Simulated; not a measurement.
# Tl2Ti2P2S10, PBEsol: a self-consistent calculation at fixed positions

Program: an electronic-structure code (development build), plane waves with its own PAW datasets. The cell is a slab in vacuum. It was generated, and needn't be a real material.

## Input

Lengths are in Å, energies in eV and positions fractional. Keys for the starting density, mixing and convergence are left out.

```yaml
crystal:
  lattice:
    - [6.764817, 0.0, 0.0]
    - [-1.902212, 9.796272, 0.0]
    - [0.0, 0.0, 20.46162185]
  atoms:
    - { symbol: Tl, position: [0.379147, 0.770068, 0.55788854] }
    - { symbol: Tl, position: [0.729177, 0.539302, 0.44546519] }
    - { symbol: Ti, position: [0.325854, 0.167299, 0.50010604], spin: 1.0 }
    - { symbol: Ti, position: [0.735096, 0.160104, 0.49198179], spin: 1.0 }
    - { symbol: P, position: [0.146849, 0.409268, 0.47914541] }
    - { symbol: P, position: [0.950113, 0.910646, 0.50380742] }
    - { symbol: S, position: [0.097485, 0.26861, 0.4221401] }
    - { symbol: S, position: [0.011449, 0.070323, 0.56547386] }
    - { symbol: S, position: [0.574121, 0.201113, 0.41541184] }
    - { symbol: S, position: [0.53944, 0.119021, 0.58458816] }
    - { symbol: S, position: [0.375673, 0.391302, 0.5375098] }
    - { symbol: S, position: [0.711051, 0.931419, 0.45092565] }
    - { symbol: S, position: [0.197251, 0.929633, 0.45923178] }
    - { symbol: S, position: [0.904718, 0.377905, 0.54197428] }
    - { symbol: S, position: [0.199233, 0.579311, 0.43734429] }
    - { symbol: S, position: [0.861301, 0.735176, 0.55946977] }
kpoints:
  mp_grid: { grid: [3, 2, 1], shift: [0.0, 0.0, 0.0] }
magnetization:
  spin_polarized: true
scf:
  occupations: { method: fermi_dirac }
hamiltonian:
  pseudopotentials: { kind: paw }
  xc: pbesol
efield:
  axis: 3
  dipole_correction: true
basis:
  ecutwfc: 420
```

## Result

- Free energy: -37876.3445 eV per cell, -2367.2715 eV per atom (its zero depends on the PAW datasets)
- Energy extrapolated to zero smearing: -37876.3304 eV per cell
- Valence electrons: 120
- k-points at the start of the run: 4
- Spin: collinear, with every site's spin moment under 0.01 μB

Electrons near each atom are the smooth valence density's integral over a sphere (radii in Å: Tl 1.40, Ti 1.40, P 1.39, S 1.32). The spheres may overlap, only waves up to 11 Å⁻¹ are summed, and the values aren't ionic charges.

| Atom | Electrons |
|---|---|
| Tl 1 | 11.12 |
| Tl 2 | 11.16 |
| Ti 3 | 11.13 |
| Ti 4 | 11.53 |
| P 5 | 6.54 |
| P 6 | 6.04 |
| S 7 | 5.76 |
| S 8 | 5.50 |
| S 9 | 5.57 |
| S 10 | 5.29 |
| S 11 | 5.56 |
| S 12 | 5.53 |
| S 13 | 5.65 |
| S 14 | 5.46 |
| S 15 | 5.59 |
| S 16 | 5.32 |

Long-wave Fourier components of the smooth valence density, as its integral over the cell times exp(-iG·r), in electrons:

| h k l | d, Å | Re | Im |
|---|---|---|---|
| 0 0 1 | 20.462 | -112 | -1.73 |
| 0 0 2 | 10.231 | 89.6 | 2.98 |
| 0 1 0 | 9.796 | 7.94 | -15.9 |
| 0 1 1 | 8.836 | -11.8 | 20.0 |
| 0 1 -1 | 8.836 | -3.27 | 9.96 |
| 0 1 2 | 7.076 | 13.9 | -21.4 |
| 0 1 -2 | 7.076 | -0.61 | -4.43 |
| 0 0 3 | 6.821 | -60.1 | -3.49 |
| 1 0 0 | 6.641 | -3.47 | 1.37 |
| 1 0 1 | 6.316 | 5.74 | -2.95 |
| 1 0 -1 | 6.316 | 0.15 | 0.62 |
| 1 -1 0 | 6.059 | -5.18 | -3.04 |
| 1 -1 1 | 5.810 | 2.62 | 1.87 |
| 1 -1 -1 | 5.810 | 6.17 | 3.94 |

This state isn't known to be the ground state.
